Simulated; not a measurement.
# EuF2, PBE: a self-consistent calculation at fixed positions

Program: an electronic-structure code (development build), plane waves with its own PAW datasets. The cell is a known structure type with other elements put in, at an estimated volume. It was generated, and needn't be a real material.

## Input

Lengths are in Å, energies in eV and positions fractional. Keys for the starting density, mixing and convergence are left out.

```yaml
crystal:
  lattice:
    - [0.0, 2.96998349, 2.96998349]
    - [2.96998349, 0.0, 2.96998349]
    - [2.96998349, 2.96998349, 0.0]
  atoms:
    - { symbol: Eu, position: [0.0, 0.0, 0.0], spin: 7.0 }
    - { symbol: F, position: [0.25, 0.25, 0.25] }
    - { symbol: F, position: [0.75, 0.75, 0.75] }
kpoints:
  mp_grid: { grid: [5, 5, 5], shift: [0.0, 0.0, 0.0] }
magnetization:
  spin_polarized: true
scf:
  occupations: { method: fermi_dirac }
hamiltonian:
  pseudopotentials: { kind: paw }
  xc: pbe
basis:
  ecutwfc: 420
```

## Result

- Free energy: -10388.9486 eV per cell, -3462.9829 eV per atom (its zero depends on the PAW datasets)
- Energy extrapolated to zero smearing: -10388.9404 eV per cell
- Valence electrons: 31
- k-points at the start of the run: 10
- Spin: collinear
- Total spin moment of the cell: about 7.0 μB

Electrons near each atom are the smooth valence density's integral over a sphere (radii in Å: Eu 1.40, F 0.96). The spheres may overlap, only waves up to 11 Å⁻¹ are summed, and the values aren't ionic charges. The spin moments are the program's own, from other spheres that don't overlap.

| Atom | Electrons | Spin moment, μB |
|---|---|---|
| Eu 1 | 14.81 | 6.76 |
| F 2 | 6.71 | 0.00 |
| F 3 | 6.71 | 0.00 |

Long-wave Fourier components of the smooth valence density, as its integral over the cell times exp(-iG·r), in electrons:

| h k l | d, Å | Re | Im |
|---|---|---|---|
| 0 0 1 | 3.429 | 10.9 | 0.00 |
| 0 1 0 | 3.429 | 10.9 | 0.00 |
| 1 0 0 | 3.429 | 10.9 | 0.00 |
| 1 1 1 | 3.429 | 10.9 | 0.00 |
| 0 1 1 | 2.970 | -1.27 | 0.00 |
| 1 0 1 | 2.970 | -1.27 | 0.00 |
| 1 1 0 | 2.970 | -1.27 | 0.00 |
| 0 1 -1 | 2.100 | 15.0 | 0.00 |
| 1 0 -1 | 2.100 | 15.0 | 0.00 |
| 1 1 2 | 2.100 | 15.0 | 0.00 |
| 1 2 1 | 2.100 | 15.0 | 0.00 |
| 1 -1 0 | 2.100 | 15.0 | 0.00 |
| 2 1 1 | 2.100 | 15.0 | 0.00 |
| 0 1 2 | 1.791 | 5.00 | 0.00 |

This state isn't known to be the ground state.
